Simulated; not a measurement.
# K2NaAlF6, a composed functional: a self-consistent calculation at fixed positions

Program: an electronic-structure code (development build), plane waves with its own PAW datasets. The cell is disordered. It was generated, and needn't be a real material.

## Input

Lengths are in Å, energies in eV and positions fractional. Keys for the starting density, mixing and convergence are left out.

```yaml
crystal:
  lattice:
    - [4.299386, 0.184254, -0.018034]
    - [0.260643, 5.307978, -0.031556]
    - [-0.37335, -0.728028, 6.17927]
  atoms:
    - { symbol: K, position: [0.855926, 0.878062, 0.780809] }
    - { symbol: K, position: [0.383286, 0.018112, 0.204793] }
    - { symbol: Na, position: [0.361965, 0.559427, 0.48496] }
    - { symbol: Al, position: [0.896341, 0.256874, 0.486563] }
    - { symbol: F, position: [0.888953, 0.741758, 0.156609] }
    - { symbol: F, position: [0.493761, 0.277901, 0.766797] }
    - { symbol: F, position: [0.84455, 0.61485, 0.372547] }
    - { symbol: F, position: [0.48442, 0.477461, 0.005658] }
    - { symbol: F, position: [0.126442, 0.296157, 0.807296] }
    - { symbol: F, position: [0.851087, 0.476947, 0.967406] }
kpoints:
  mp_grid: { grid: [4, 4, 3], shift: [0.0, 0.5, 0.5] }
magnetization:
  spin_polarized: false
scf:
  occupations: { method: fermi_dirac }
  lower_state_search: "off"
hamiltonian:
  pseudopotentials: { kind: paw }
  xc: { exchange: rpbe, correlation: pbe }
basis:
  ecutwfc: 420
```

## Result

- Free energy: -9961.0780 eV per cell, -996.1078 eV per atom (its zero depends on the PAW datasets)
- Energy extrapolated to zero smearing: -9961.0358 eV per cell
- Valence electrons: 72
- k-points at the start of the run: 24
- Spin: not polarised

Electrons near each atom are the smooth valence density's integral over a sphere (radii in Å: K 1.40, Na 1.40, Al 1.40, F 0.96). The spheres may overlap, only waves up to 11 Å⁻¹ are summed, and the values aren't ionic charges.

| Atom | Electrons |
|---|---|
| K 1 | 7.94 |
| K 2 | 7.93 |
| Na 3 | 8.38 |
| Al 4 | 2.00 |
| F 5 | 6.79 |
| F 6 | 6.75 |
| F 7 | 6.76 |
| F 8 | 6.70 |
| F 9 | 6.72 |
| F 10 | 6.66 |

Long-wave Fourier components of the smooth valence density, as the integral over the cell of the density times exp(-iG·r), in electrons:

| h k l | d, Å | Re | Im |
|---|---|---|---|
| 0 0 1 | 6.173 | 8.79 | 2.67 |
| 0 1 0 | 5.254 | -16.1 | 1.58 |
| 1 0 0 | 4.278 | -0.62 | 4.90 |
| 0 1 -1 | 4.261 | -15.3 | -3.40 |
| 0 1 1 | 3.783 | 14.5 | -5.62 |
| 1 0 -1 | 3.616 | 0.86 | 5.01 |
| 1 1 0 | 3.463 | -9.51 | 7.45 |
| 1 0 1 | 3.424 | 3.11 | 6.35 |
| 1 1 -1 | 3.197 | 2.91 | -8.48 |
| 1 -1 0 | 3.189 | 13.5 | -11.2 |
| 0 0 2 | 3.087 | -3.30 | 7.40 |
| 1 1 1 | 2.870 | -11.2 | 1.97 |
| 1 -1 1 | 2.868 | -7.10 | -1.70 |
| 0 1 -2 | 2.813 | -24.9 | 13.6 |

This state isn't known to be the ground state.
